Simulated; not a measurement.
# Hf2O4, BLYP: a self-consistent calculation at fixed positions

Program: an electronic-structure code (development build), plane waves with its own PAW datasets. The cell is strained, with displaced atoms. It was generated, and needn't be a real material.

## Input

Lengths are in Å, energies in eV and positions fractional. Keys for the starting density, mixing and convergence are left out.

```yaml
crystal:
  lattice:
    - [-2.52905, 0.01602, 2.562018]
    - [2.524056, -0.025731, 2.557025]
    - [-0.041751, 5.075623, -0.009711]
  atoms:
    - { symbol: Hf, position: [0.997686, 0.951529, 0.030208] }
    - { symbol: Hf, position: [0.523448, 0.5057, 0.518125] }
    - { symbol: O, position: [0.017217, 0.485937, 0.263396] }
    - { symbol: O, position: [0.480052, 0.00036, 0.738159] }
    - { symbol: O, position: [0.999556, 0.447783, 0.75919] }
    - { symbol: O, position: [0.452968, 0.01287, 0.263981] }
kpoints:
  mp_grid: { grid: [5, 5, 4], shift: [0.0, 0.0, 0.5] }
magnetization:
  spin_polarized: false
scf:
  occupations: { method: fermi_dirac }
  lower_state_search: "off"
hamiltonian:
  pseudopotentials: { kind: paw }
  xc: blyp
basis:
  ecutwfc: 420
```

## Result

- Free energy: -33777.6998 eV per cell, -5629.6166 eV per atom (its zero depends on the PAW datasets)
- Energy extrapolated to zero smearing: -33777.6998 eV per cell
- Valence electrons: 76
- k-points at the start of the run: 50
- Spin: not polarised

Electrons near each atom are the smooth valence density's integral over a sphere (radii in Å: Hf 1.40, O 0.95). The spheres may overlap, only waves up to 11 Å⁻¹ are summed, and the values aren't ionic charges.

| Atom | Electrons |
|---|---|
| Hf 1 | 24.13 |
| Hf 2 | 24.22 |
| O 3 | 5.86 |
| O 4 | 5.82 |
| O 5 | 5.82 |
| O 6 | 5.85 |

Long-wave Fourier components of the smooth valence density, as its integral over the cell times exp(-iG·r), in electrons:

| h k l | d, Å | Re | Im |
|---|---|---|---|
| 0 0 1 | 5.075 | -1.31 | -1.58 |
| 1 0 0 | 3.600 | 0.43 | 0.49 |
| 0 1 0 | 3.592 | -0.60 | 3.97 |
| 0 1 -1 | 2.952 | 31.0 | 9.21 |
| 1 0 1 | 2.949 | 32.8 | -7.32 |
| 1 0 -1 | 2.924 | 35.6 | 3.22 |
| 0 1 1 | 2.912 | 33.9 | -0.38 |
| 1 1 0 | 2.559 | 13.9 | -0.59 |
| 0 0 2 | 2.538 | 13.2 | -7.95 |
| 1 -1 0 | 2.526 | 14.3 | -6.04 |
| 1 1 -1 | 2.289 | -2.03 | 7.75 |
| 1 1 1 | 2.282 | 2.09 | 6.13 |
| 1 -1 1 | 2.277 | -1.92 | -3.27 |
| 1 -1 -1 | 2.247 | 1.90 | -1.17 |

This state isn't known to be the ground state.
